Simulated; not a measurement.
# Nb4Zr6Si6, r2SCAN: a self-consistent calculation at fixed positions

Program: an electronic-structure code (development build), plane waves with its own PAW datasets. The cell is a known structure type with other elements put in, at an estimated volume. It was generated, and needn't be a real material.

## Input

Lengths are in Å, energies in eV and positions fractional. Keys for the starting density, mixing and convergence are left out.

```yaml
crystal:
  lattice:
    - [3.842586, 6.655551, 0.0]
    - [-3.842586, 6.655551, 0.0]
    - [0.0, 0.0, 5.313001]
  atoms:
    - { symbol: Nb, position: [0.3333, 0.3334, 0.0] }
    - { symbol: Nb, position: [0.6666, 0.6667, 0.5] }
    - { symbol: Nb, position: [0.6667, 0.6666, 0.0] }
    - { symbol: Nb, position: [0.3334, 0.3333, 0.5] }
    - { symbol: Zr, position: [0.244, 0.756, 0.25] }
    - { symbol: Zr, position: [0.244, 0.0, 0.75] }
    - { symbol: Zr, position: [0.0, 0.244, 0.25] }
    - { symbol: Zr, position: [0.756, 0.244, 0.75] }
    - { symbol: Zr, position: [0.756, 0.0, 0.25] }
    - { symbol: Zr, position: [0.0, 0.756, 0.75] }
    - { symbol: Si, position: [0.61, 0.39, 0.25] }
    - { symbol: Si, position: [0.61, 0.0, 0.75] }
    - { symbol: Si, position: [0.0, 0.61, 0.25] }
    - { symbol: Si, position: [0.39, 0.61, 0.75] }
    - { symbol: Si, position: [0.39, 0.0, 0.25] }
    - { symbol: Si, position: [0.0, 0.39, 0.75] }
kpoints:
  mp_grid: { grid: [3, 3, 4], shift: [0.0, 0.0, 0.5] }
magnetization:
  spin_polarized: false
scf:
  occupations: { method: fermi_dirac }
  lower_state_search: "off"
hamiltonian:
  pseudopotentials: { kind: paw }
  xc: r2scan
basis:
  ecutwfc: 500
```

## Result

- Free energy: -47272.2414 eV per cell, -2954.5151 eV per atom (its zero depends on the PAW datasets)
- Energy extrapolated to zero smearing: -47272.1108 eV per cell
- Valence electrons: 148
- k-points at the start of the run: 12
- Spin: not polarised

Electrons near each atom are the smooth valence density's integral over a sphere (radii in Å: Nb 1.40, Zr 1.40, Si 1.40). The spheres may overlap, only waves up to 11 Å⁻¹ are summed, and the values aren't ionic charges.

| Atom | Electrons |
|---|---|
| Nb 1 | 11.59 |
| Nb 2 | 11.59 |
| Nb 3 | 11.59 |
| Nb 4 | 11.59 |
| Zr 5 | 10.16 |
| Zr 6 | 10.16 |
| Zr 7 | 10.16 |
| Zr 8 | 10.16 |
| Zr 9 | 10.16 |
| Zr 10 | 10.16 |
| Si 11 | 3.76 |
| Si 12 | 3.76 |
| Si 13 | 3.76 |
| Si 14 | 3.76 |
| Si 15 | 3.76 |
| Si 16 | 3.76 |

Long-wave Fourier components of the smooth valence density, as its integral over the cell times exp(-iG·r), in electrons:

| h k l | d, Å | Re | Im |
|---|---|---|---|
| 0 1 0 | 6.656 | -3.95 | 0.00 |
| 1 0 0 | 6.656 | -3.95 | 0.00 |
| 1 1 0 | 6.656 | -3.94 | 0.00 |
| 1 -1 0 | 3.843 | 15.3 | 0.00 |
| 1 2 0 | 3.843 | 15.3 | 0.00 |
| 2 1 0 | 3.843 | 15.3 | 0.00 |
| 0 2 0 | 3.328 | -24.7 | 0.00 |
| 2 0 0 | 3.328 | -24.7 | 0.00 |
| 2 2 0 | 3.328 | -24.7 | 0.00 |
| 1 -1 1 | 3.114 | 18.1 | 0.00 |
| 1 -1 -1 | 3.114 | -18.1 | 0.00 |
| 1 2 1 | 3.114 | 18.1 | 0.00 |
| 1 2 -1 | 3.114 | -18.1 | 0.00 |
| 2 1 1 | 3.114 | -18.1 | 0.00 |

This state isn't known to be the ground state.
